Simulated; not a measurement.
# Ga14Rb2, a composed functional: a self-consistent calculation at fixed positions

Program: an electronic-structure code (development build), plane waves with its own PAW datasets. The cell is a known structure type with other elements put in, at an estimated volume, with no exact symmetry. It was generated, and needn't be a real material.

## Input

Lengths are in Å, energies in eV and positions fractional. Keys for the starting density, mixing and convergence are left out.

```yaml
crystal:
  lattice:
    - [5.85640774, 3.37563415, 0.02693862]
    - [5.84041445, -3.3479441, -0.00294111]
    - [-1.96977819, -3.40947508, -9.72993966]
  atoms:
    - { symbol: Ga, position: [0.742964, 0.172298, 0.548824] }
    - { symbol: Ga, position: [0.267692, 0.822836, 0.418604] }
    - { symbol: Ga, position: [0.581133, 0.466349, 0.157563] }
    - { symbol: Ga, position: [0.398607, 0.565825, 0.876464] }
    - { symbol: Ga, position: [0.448916, 0.239174, 0.262506] }
    - { symbol: Ga, position: [0.537563, 0.761024, 0.740104] }
    - { symbol: Ga, position: [0.489047, 0.265064, 0.745413] }
    - { symbol: Ga, position: [0.071928, 0.250554, 0.270825] }
    - { symbol: Ga, position: [0.437247, 0.796086, 0.256123] }
    - { symbol: Ga, position: [0.986133, 0.742527, 0.735046] }
    - { symbol: Rb, position: [0.016422, 0.21831, 0.912947] }
    - { symbol: Rb, position: [0.874474, 0.812681, 0.094471] }
    - { symbol: Ga, position: [0.83513, 0.830642, 0.438885] }
    - { symbol: Ga, position: [0.777201, 0.570516, 0.569738] }
    - { symbol: Ga, position: [0.130634, 0.17912, 0.556232] }
    - { symbol: Ga, position: [0.24264, 0.441023, 0.441075] }
kpoints:
  mp_grid: { grid: [4, 3, 2], shift: [0.0, 0.0, 0.0] }
magnetization:
  spin_polarized: false
scf:
  occupations: { method: fermi_dirac, width: 0.095 }
  lower_state_search: "off"
hamiltonian:
  pseudopotentials: { kind: paw }
  xc: { exchange: r2scan, correlation: pbe }
basis:
  ecutwfc: 500
```

## Result

- Free energy: -59610.2962 eV per cell, -3725.6435 eV per atom (its zero depends on the PAW datasets)
- Energy extrapolated to zero smearing: -59610.2639 eV per cell
- Valence electrons: 200
- k-points at the start of the run: 14
- Spin: not polarised

Electrons near each atom are the smooth valence density's integral over a sphere (radii in Å: Ga 1.40, Rb 1.40). The spheres may overlap, only waves up to 11 Å⁻¹ are summed, and the values aren't ionic charges.

| Atom | Electrons |
|---|---|
| Ga 1 | 12.00 |
| Ga 2 | 12.05 |
| Ga 3 | 12.05 |
| Ga 4 | 12.14 |
| Ga 5 | 12.01 |
| Ga 6 | 11.83 |
| Ga 7 | 11.82 |
| Ga 8 | 12.05 |
| Ga 9 | 12.11 |
| Ga 10 | 11.96 |
| Rb 11 | 7.51 |
| Rb 12 | 7.46 |
| Ga 13 | 12.06 |
| Ga 14 | 12.10 |
| Ga 15 | 12.01 |
| Ga 16 | 12.09 |

Long-wave Fourier components of the smooth valence density, as the integral over the cell of the density times exp(-iG·r), in electrons:

| h k l | d, Å | Re | Im |
|---|---|---|---|
| 0 0 1 | 9.711 | -44.8 | -3.84 |
| 1 0 -1 | 5.737 | -1.20 | -3.70 |
| 1 1 0 | 5.730 | 5.74 | -0.58 |
| 0 1 0 | 5.698 | -14.8 | 1.97 |
| 1 1 -1 | 5.433 | 25.6 | -2.79 |
| 0 1 1 | 5.413 | -20.2 | -2.75 |
| 1 0 0 | 5.404 | -15.7 | -5.80 |
| 0 0 2 | 4.855 | -18.2 | 4.59 |
| 1 0 -2 | 4.577 | 1.71 | 12.6 |
| 1 1 1 | 4.553 | 4.92 | 0.69 |
| 0 1 -1 | 4.532 | -0.64 | 7.36 |
| 1 1 -2 | 4.134 | 15.6 | -3.51 |
| 0 1 2 | 4.129 | -7.66 | -1.08 |
| 1 0 1 | 4.106 | -29.2 | 4.26 |

This state isn't known to be the ground state.
